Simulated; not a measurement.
# N2H11B3, PBE: a self-consistent calculation at fixed positions

Program: an electronic-structure code (development build), plane waves with its own PAW datasets. The cell is a crystal's, with a point defect. It was generated, and needn't be a real material.

## Input

Lengths are in Å, energies in eV and positions fractional. Keys for the starting density, mixing and convergence are left out.

```yaml
crystal:
  lattice:
    - [5.58661, 0.125083, 0.042346]
    - [0.113305, 5.018621, 0.059324]
    - [0.039136, 0.060525, 5.048142]
  atoms:
    - { symbol: "N", position: [0.021877, 0.237649, 0.319471] }
    - { symbol: "N", position: [0.503982, 0.7727, 0.806086] }
    - { symbol: H, position: [0.990195, 0.46683, 0.332131] }
    - { symbol: H, position: [0.510305, 0.543816, 0.829438] }
    - { symbol: H, position: [0.132474, 0.143404, 0.40087] }
    - { symbol: H, position: [0.334674, 0.855448, 0.869823] }
    - { symbol: B, position: [0.867615, 0.15429, 0.384954] }
    - { symbol: H, position: [0.626169, 0.852795, 0.893239] }
    - { symbol: B, position: [0.002017, 0.200462, 0.989484] }
    - { symbol: B, position: [0.501738, 0.830141, 0.494117] }
    - { symbol: H, position: [0.00035, 0.954926, 0.95819] }
    - { symbol: H, position: [0.506315, 0.034496, 0.410546] }
    - { symbol: H, position: [0.174789, 0.259139, 0.895378] }
    - { symbol: H, position: [0.307268, 0.725118, 0.399486] }
    - { symbol: H, position: [0.818181, 0.265085, 0.885174] }
    - { symbol: H, position: [0.686873, 0.731863, 0.395142] }
kpoints:
  mp_grid: { grid: [3, 4, 4], shift: [0.5, 0.0, 0.0] }
magnetization:
  spin_polarized: true
scf:
  occupations: { method: gaussian, width: 0.0117 }
hamiltonian:
  pseudopotentials: { kind: paw }
  xc: pbe
total_charge: 1
basis:
  ecutwfc: 420
```

## Result

- Free energy: -1401.1864 eV per cell, -87.5741 eV per atom (its zero depends on the PAW datasets)
- Energy extrapolated to zero smearing: -1401.1864 eV per cell
- Valence electrons: 29
- k-points at the start of the run: 26
- Spin: collinear
- Total spin moment of the cell: about 1.0 μB

Electrons near each atom are the smooth valence density's integral over a sphere (radii in Å: N 1.02, H 0.66, B 1.15). The spheres may overlap, only waves up to 11 Å⁻¹ are summed, and the values aren't ionic charges. The spin moments are the program's own, from other spheres that don't overlap.

| Atom | Electrons | Spin moment, μB |
|---|---|---|
| N 1 | 6.07 | 0.01 |
| N 2 | 5.49 | 0.00 |
| H 3 | 0.64 | 0.00 |
| H 4 | 0.72 | 0.00 |
| H 5 | 1.26 | 0.00 |
| H 6 | 0.86 | 0.00 |
| B 7 | 4.54 | 0.07 |
| H 8 | 1.13 | 0.00 |
| B 9 | 3.58 | 0.00 |
| B 10 | 3.61 | 0.01 |
| H 11 | 0.76 | 0.00 |
| H 12 | 0.85 | 0.04 |
| H 13 | 0.84 | 0.00 |
| H 14 | 0.69 | 0.04 |
| H 15 | 0.78 | 0.01 |
| H 16 | 0.76 | 0.01 |

Long-wave Fourier components of the smooth valence density, as its integral over the cell times exp(-iG·r), in electrons:

| h k l | d, Å | Re | Im |
|---|---|---|---|
| 1 0 0 | 5.582 | 0.98 | 0.58 |
| 0 0 1 | 5.047 | -1.28 | -0.68 |
| 0 1 0 | 5.014 | 5.24 | -1.08 |
| 1 1 0 | 3.816 | -0.05 | -14.0 |
| 1 0 1 | 3.771 | 0.88 | -8.37 |
| 1 0 -1 | 3.717 | 0.84 | 7.46 |
| 1 -1 0 | 3.650 | -0.12 | 14.2 |
| 0 1 1 | 3.599 | -7.60 | -0.39 |
| 0 1 -1 | 3.516 | 6.49 | 0.23 |
| 1 1 1 | 3.085 | 1.77 | 0.21 |
| 1 1 -1 | 3.004 | 1.20 | 0.13 |
| 1 -1 -1 | 2.968 | 1.54 | -0.51 |
| 1 -1 1 | 2.947 | 2.07 | -1.05 |
| 2 0 0 | 2.791 | 8.93 | -0.70 |

This state isn't known to be the ground state.
